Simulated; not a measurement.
# CrSmO3, r2SCAN: a self-consistent calculation at fixed positions

Program: an electronic-structure code (development build), plane waves with its own PAW datasets. The cell is strained, with displaced atoms. It was generated, and needn't be a real material.

## Input

Lengths are in Å, energies in eV and positions fractional. Keys for the starting density, mixing and convergence are left out.

```yaml
crystal:
  lattice:
    - [3.888818, -0.014971, -0.084957]
    - [-0.014971, 4.003971, -0.010254]
    - [-0.084957, -0.010254, 4.000839]
  atoms:
    - { symbol: Cr, position: [0.483503, 0.520506, 0.49674] }
    - { symbol: Sm, position: [0.987049, 0.980571, 0.978656] }
    - { symbol: O, position: [0.518739, 0.523036, 0.989602] }
    - { symbol: O, position: [0.998913, 0.498826, 0.500412] }
    - { symbol: O, position: [0.547554, 0.973343, 0.505082] }
kpoints:
  mp_grid: { grid: [5, 5, 5], shift: [0.0, 0.0, 0.0] }
magnetization:
  spin_polarized: false
scf:
  occupations: { method: tetrahedron }
hamiltonian:
  pseudopotentials: { kind: paw }
  xc: r2scan
basis:
  ecutwfc: 500
```

## Result

- Free energy: -13346.0941 eV per cell, -2669.2188 eV per atom (its zero depends on the PAW datasets)
- Valence electrons: 48
- k-points at the start of the run: 63
- Spin: not polarised

Electrons near each atom are the smooth valence density's integral over a sphere (radii in Å: Cr 1.40, Sm 1.40, O 0.95). The spheres may overlap, only waves up to 11 Å⁻¹ are summed, and the values aren't ionic charges.

| Atom | Electrons |
|---|---|
| Cr 1 | 14.26 |
| Sm 2 | 13.54 |
| O 3 | 5.69 |
| O 4 | 5.70 |
| O 5 | 5.71 |

Long-wave Fourier components of the smooth valence density, as the integral over the cell of the density times exp(-iG·r), in electrons:

| h k l | d, Å | Re | Im |
|---|---|---|---|
| 0 1 0 | 4.004 | -5.12 | 4.31 |
| 0 0 1 | 3.998 | -5.18 | 1.76 |
| 1 0 0 | 3.886 | -4.84 | 1.93 |
| 1 0 -1 | 2.849 | 12.7 | -0.07 |
| 0 1 -1 | 2.837 | 12.8 | -1.35 |
| 0 1 1 | 2.821 | 12.4 | 0.88 |
| 1 -1 0 | 2.799 | 12.8 | 3.80 |
| 1 1 0 | 2.778 | 12.3 | 0.80 |
| 1 0 1 | 2.728 | 11.8 | 1.60 |
| 1 -1 -1 | 2.323 | 9.58 | -4.45 |
| 1 1 -1 | 2.319 | 9.59 | -0.68 |
| 1 -1 1 | 2.264 | 9.23 | -2.70 |
| 1 1 1 | 2.245 | 8.88 | 0.86 |
| 0 2 0 | 2.002 | 20.1 | -0.26 |

This state isn't known to be the ground state. Spin polarisation was switched off, and a magnetic state may lie much lower.
